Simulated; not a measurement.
# NbF6Rb2, a composed functional: a self-consistent calculation at fixed positions

Program: an electronic-structure code (development build), plane waves with its own PAW datasets. The cell is strained, with displaced atoms. It was generated, and needn't be a real material.

## Input

Lengths are in Å, energies in eV and positions fractional. Keys for the starting density, mixing and convergence are left out.

```yaml
crystal:
  lattice:
    - [3.080605, 5.333941, 0.001668]
    - [-3.083368, 5.335537, 0.00095]
    - [0.000567, 0.001195, 4.872814]
  atoms:
    - { symbol: Nb, position: [0.960555, 0.023918, 0.998386] }
    - { symbol: F, position: [0.156844, 0.678578, 0.207552] }
    - { symbol: F, position: [0.174236, 0.130462, 0.190031] }
    - { symbol: F, position: [0.708225, 0.148916, 0.218773] }
    - { symbol: F, position: [0.840346, 0.305797, 0.792614] }
    - { symbol: F, position: [0.31739, 0.852091, 0.803282] }
    - { symbol: F, position: [0.828671, 0.853212, 0.76046] }
    - { symbol: Rb, position: [0.317132, 0.331272, 0.676095] }
    - { symbol: Rb, position: [0.647535, 0.675489, 0.320558] }
kpoints:
  mp_grid: { grid: [4, 4, 4], shift: [0.0, 0.0, 0.5] }
magnetization:
  spin_polarized: false
scf:
  occupations: { method: fermi_dirac }
  lower_state_search: "off"
hamiltonian:
  pseudopotentials: { kind: paw }
  xc: { exchange: r2scan, correlation: pbe }
basis:
  ecutwfc: 500
```

## Result

- Free energy: -15987.0505 eV per cell, -1776.3389 eV per atom (its zero depends on the PAW datasets)
- Energy extrapolated to zero smearing: -15986.9577 eV per cell
- Valence electrons: 73
- k-points at the start of the run: 32
- Spin: not polarised

Electrons near each atom are the smooth valence density's integral over a sphere (radii in Å: Nb 1.40, F 0.96, Rb 1.40). The spheres may overlap, only waves up to 11 Å⁻¹ are summed, and the values aren't ionic charges.

| Atom | Electrons |
|---|---|
| Nb 1 | 12.54 |
| F 2 | 6.75 |
| F 3 | 6.79 |
| F 4 | 6.90 |
| F 5 | 6.85 |
| F 6 | 6.75 |
| F 7 | 6.77 |
| Rb 8 | 7.46 |
| Rb 9 | 7.46 |

Long-wave Fourier components of the smooth valence density, as its integral over the cell times exp(-iG·r), in electrons:

| h k l | d, Å | Re | Im |
|---|---|---|---|
| 0 1 0 | 5.338 | 14.7 | -0.95 |
| 1 0 0 | 5.336 | 11.8 | 1.79 |
| 1 1 0 | 5.335 | 12.6 | -0.12 |
| 0 0 1 | 4.873 | 13.6 | 0.29 |
| 0 1 1 | 3.599 | 12.8 | -1.58 |
| 1 0 1 | 3.599 | 10.3 | 0.21 |
| 0 1 -1 | 3.599 | 11.5 | -2.11 |
| 1 1 1 | 3.599 | 13.2 | -3.12 |
| 1 0 -1 | 3.598 | 13.0 | -0.27 |
| 1 1 -1 | 3.597 | 12.0 | -0.01 |
| 1 -1 0 | 3.082 | 4.10 | 4.42 |
| 1 2 0 | 3.081 | 4.96 | -2.92 |
| 2 1 0 | 3.080 | 4.22 | 6.22 |
| 0 2 0 | 2.669 | -10.3 | -2.47 |

This state isn't known to be the ground state.
